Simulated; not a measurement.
# Sn2Ni6, a composed functional: a self-consistent calculation at fixed positions

Program: an electronic-structure code (development build), plane waves with its own PAW datasets. The cell is a crystal's, with a point defect. It was generated, and needn't be a real material.

## Input

Lengths are in Å, energies in eV and positions fractional. Keys for the starting density, mixing and convergence are left out.

```yaml
crystal:
  lattice:
    - [2.522271, 4.544559, 0.060139]
    - [-2.673116, 4.63165, -0.004222]
    - [0.051623, 0.025894, 4.274045]
  atoms:
    - { symbol: Sn, position: [0.335763, 0.351718, 0.252491] }
    - { symbol: Ni, position: [0.606822, 0.696941, 0.734357] }
    - { symbol: Ni, position: [0.906044, 0.762453, 0.293048] }
    - { symbol: Ni, position: [0.183829, 0.648643, 0.855941] }
    - { symbol: Ni, position: [0.261238, 0.895403, 0.268765] }
    - { symbol: Ni, position: [0.117149, 0.196931, 0.740841] }
    - { symbol: Sn, position: [0.88295, 0.309099, 0.251399] }
    - { symbol: Ni, position: [0.704691, 0.159459, 0.798117] }
kpoints:
  mp_grid: { grid: [4, 4, 4], shift: [0.5, 0.0, 0.0] }
magnetization:
  spin_polarized: false
scf:
  occupations: { method: fermi_dirac }
  lower_state_search: "off"
hamiltonian:
  pseudopotentials: { kind: paw }
  xc: { exchange: { rpbe: 0.11, pbe: 0.89 }, correlation: vwn5 }
basis:
  ecutwfc: 420
```

## Result

- Free energy: -47384.5465 eV per cell, -5923.0683 eV per atom (its zero depends on the PAW datasets)
- Energy extrapolated to zero smearing: -47384.4249 eV per cell
- Valence electrons: 136
- k-points at the start of the run: 32
- Spin: not polarised

Electrons near each atom are the smooth valence density's integral over a sphere (radii in Å: Sn 1.40, Ni 1.38). The spheres may overlap, only waves up to 11 Å⁻¹ are summed, and the values aren't ionic charges.

| Atom | Electrons |
|---|---|
| Sn 1 | 13.04 |
| Ni 2 | 17.62 |
| Ni 3 | 18.17 |
| Ni 4 | 18.12 |
| Ni 5 | 18.30 |
| Ni 6 | 18.12 |
| Sn 7 | 13.18 |
| Ni 8 | 17.85 |

Long-wave Fourier components of the smooth valence density, as its integral over the cell times exp(-iG·r), in electrons:

| h k l | d, Å | Re | Im |
|---|---|---|---|
| 1 1 0 | 4.586 | 7.52 | -3.34 |
| 0 1 0 | 4.585 | 2.57 | 6.21 |
| 1 0 0 | 4.455 | 15.7 | -9.04 |
| 0 0 1 | 4.273 | 5.61 | 6.89 |
| 0 1 -1 | 3.150 | -13.9 | 1.58 |
| 1 1 1 | 3.146 | 15.2 | 14.1 |
| 1 0 1 | 3.127 | -10.2 | -16.6 |
| 1 1 -1 | 3.107 | 2.29 | 7.45 |
| 0 1 1 | 3.102 | 5.49 | -4.91 |
| 1 0 -1 | 3.042 | 9.67 | 7.36 |
| 1 2 0 | 2.674 | 0.24 | -14.0 |
| 2 1 0 | 2.597 | -8.53 | 0.60 |
| 1 -1 0 | 2.596 | -2.61 | 3.64 |
| 2 2 0 | 2.293 | -44.4 | 8.00 |

This state isn't known to be the ground state.
